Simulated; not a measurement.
# Tb3Mn3SiGa2, r2SCAN: a self-consistent calculation at fixed positions

Program: an electronic-structure code (development build), plane waves with its own PAW datasets. The cell is a slab in vacuum. It was generated, and needn't be a real material.

## Input

Lengths are in Å, energies in eV and positions fractional. Keys for the starting density, mixing and convergence are left out.

```yaml
crystal:
  lattice:
    - [6.9786, 0.0, 0.0]
    - [3.493237, -6.050988, 0.0]
    - [0.0, 0.0, 11.477395]
  atoms:
    - { symbol: Tb, position: [0.019233, 0.557806, 0.257249] }
    - { symbol: Tb, position: [0.444537, 0.001394, 0.275897] }
    - { symbol: Tb, position: [0.579622, 0.411732, 0.297864] }
    - { symbol: Mn, position: [0.983479, 0.246603, 0.082864] }
    - { symbol: Mn, position: [0.797426, 0.972319, 0.096494] }
    - { symbol: Mn, position: [0.236697, 0.741986, 0.095519] }
    - { symbol: Si, position: [0.031529, 0.004323, 0.275141] }
    - { symbol: Ga, position: [0.657701, 0.667327, 0.092554] }
    - { symbol: Ga, position: [0.338143, 0.357629, 0.081057] }
kpoints:
  mp_grid: { grid: [3, 3, 1], shift: [0.0, 0.5, 0.0] }
magnetization:
  spin_polarized: false
scf:
  occupations: { method: fermi_dirac, width: 0.012 }
  lower_state_search: standard
hamiltonian:
  pseudopotentials: { kind: paw }
  xc: r2scan
basis:
  ecutwfc: 500
```

## Result

- Free energy: -49774.3649 eV per cell, -5530.4850 eV per atom (its zero depends on the PAW datasets)
- Energy extrapolated to zero smearing: -49774.3597 eV per cell
- Valence electrons: 132
- k-points at the start of the run: 5
- Spin: not polarised

Electrons near each atom are the smooth valence density's integral over a sphere (radii in Å: Tb 1.40, Mn 1.40, Si 1.40, Ga 1.40). The spheres may overlap, only waves up to 11 Å⁻¹ are summed, and the values aren't ionic charges.

| Atom | Electrons |
|---|---|
| Tb 1 | 16.82 |
| Tb 2 | 16.79 |
| Tb 3 | 16.75 |
| Mn 4 | 14.04 |
| Mn 5 | 14.09 |
| Mn 6 | 14.23 |
| Si 7 | 3.12 |
| Ga 8 | 11.97 |
| Ga 9 | 11.98 |

Long-wave Fourier components of the smooth valence density, as its integral over the cell times exp(-iG·r), in electrons:

| h k l | d, Å | Re | Im |
|---|---|---|---|
| 0 0 1 | 11.477 | 48.7 | -94.0 |
| 0 1 0 | 6.051 | -9.96 | 0.41 |
| 1 1 0 | 6.047 | -3.07 | 4.83 |
| 1 0 0 | 6.044 | -4.41 | 0.31 |
| 0 0 2 | 5.739 | -20.8 | -40.9 |
| 0 1 1 | 5.353 | 1.59 | 12.7 |
| 0 1 -1 | 5.353 | 0.13 | -4.52 |
| 1 1 1 | 5.350 | 7.71 | 8.57 |
| 1 1 -1 | 5.350 | -0.21 | -4.28 |
| 1 0 1 | 5.348 | 10.5 | 5.47 |
| 1 0 -1 | 5.348 | 9.72 | -7.38 |
| 0 1 2 | 4.164 | 14.4 | -3.50 |
| 0 1 -2 | 4.164 | -1.74 | 2.84 |
| 1 1 2 | 4.163 | 16.3 | -5.38 |

This state isn't known to be the ground state.
